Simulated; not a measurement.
# Hg2SbSe4, r2SCAN: a self-consistent calculation at fixed positions

Program: an electronic-structure code (development build), plane waves with its own PAW datasets. The cell is a known structure type with other elements put in, at an estimated volume. It was generated, and needn't be a real material.

## Input

Lengths are in Å, energies in eV and positions fractional. Keys for the starting density, mixing and convergence are left out.

```yaml
crystal:
  lattice:
    - [0.0, 5.788333, 0.0]
    - [5.788333, 0.0, 0.0]
    - [2.894167, 2.894167, -5.737724]
  atoms:
    - { symbol: Hg, position: [0.25, 0.75, 0.5] }
    - { symbol: Sb, position: [0.75, 0.25, 0.5] }
    - { symbol: Se, position: [0.8816, 0.3103, 0.7628] }
    - { symbol: Se, position: [0.6897, 0.6444, 0.2372] }
    - { symbol: Se, position: [0.3556, 0.9269, 0.7628] }
    - { symbol: Se, position: [0.0731, 0.1184, 0.2372] }
    - { symbol: Hg, position: [0.5, 0.5, 0.0] }
kpoints:
  mp_grid: { grid: [4, 4, 3], shift: [0.5, 0.5, 0.0] }
magnetization:
  spin_polarized: false
scf:
  occupations: { method: fermi_dirac }
  lower_state_search: "off"
hamiltonian:
  pseudopotentials: { kind: paw }
  xc: r2scan
basis:
  ecutwfc: 500
```

## Result

- Free energy: -56067.2320 eV per cell, -8009.6046 eV per atom (its zero depends on the PAW datasets)
- Energy extrapolated to zero smearing: -56067.1825 eV per cell
- Valence electrons: 119
- k-points at the start of the run: 24
- Spin: not polarised

Electrons near each atom are the smooth valence density's integral over a sphere (radii in Å: Hg 1.40, Sb 1.40, Se 1.40). The spheres may overlap, only waves up to 11 Å⁻¹ are summed, and the values aren't ionic charges.

| Atom | Electrons |
|---|---|
| Hg 1 | 18.58 |
| Sb 2 | 13.40 |
| Se 3 | 15.09 |
| Se 4 | 15.09 |
| Se 5 | 15.09 |
| Se 6 | 15.09 |
| Hg 7 | 18.57 |

Long-wave Fourier components of the smooth valence density, as its integral over the cell times exp(-iG·r), in electrons:

| h k l | d, Å | Re | Im |
|---|---|---|---|
| 0 0 1 | 5.738 | -7.92 | 0.00 |
| 0 1 0 | 5.168 | -7.81 | -0.42 |
| 0 1 1 | 5.168 | -7.81 | 0.42 |
| 1 0 0 | 5.168 | -7.81 | 0.42 |
| 1 0 1 | 5.168 | -7.81 | -0.42 |
| 1 1 1 | 4.093 | -9.22 | 0.00 |
| 1 -1 0 | 4.093 | -9.22 | 0.00 |
| 1 1 0 | 3.332 | 36.7 | -43.0 |
| 1 1 2 | 3.332 | 36.7 | 43.0 |
| 1 -1 1 | 3.332 | 36.7 | -43.0 |
| 1 -1 -1 | 3.332 | 36.7 | 43.0 |
| 0 1 2 | 3.191 | -19.2 | 8.92 |
| 0 1 -1 | 3.191 | -19.2 | -8.92 |
| 1 0 2 | 3.191 | -19.2 | -8.91 |

This state isn't known to be the ground state.
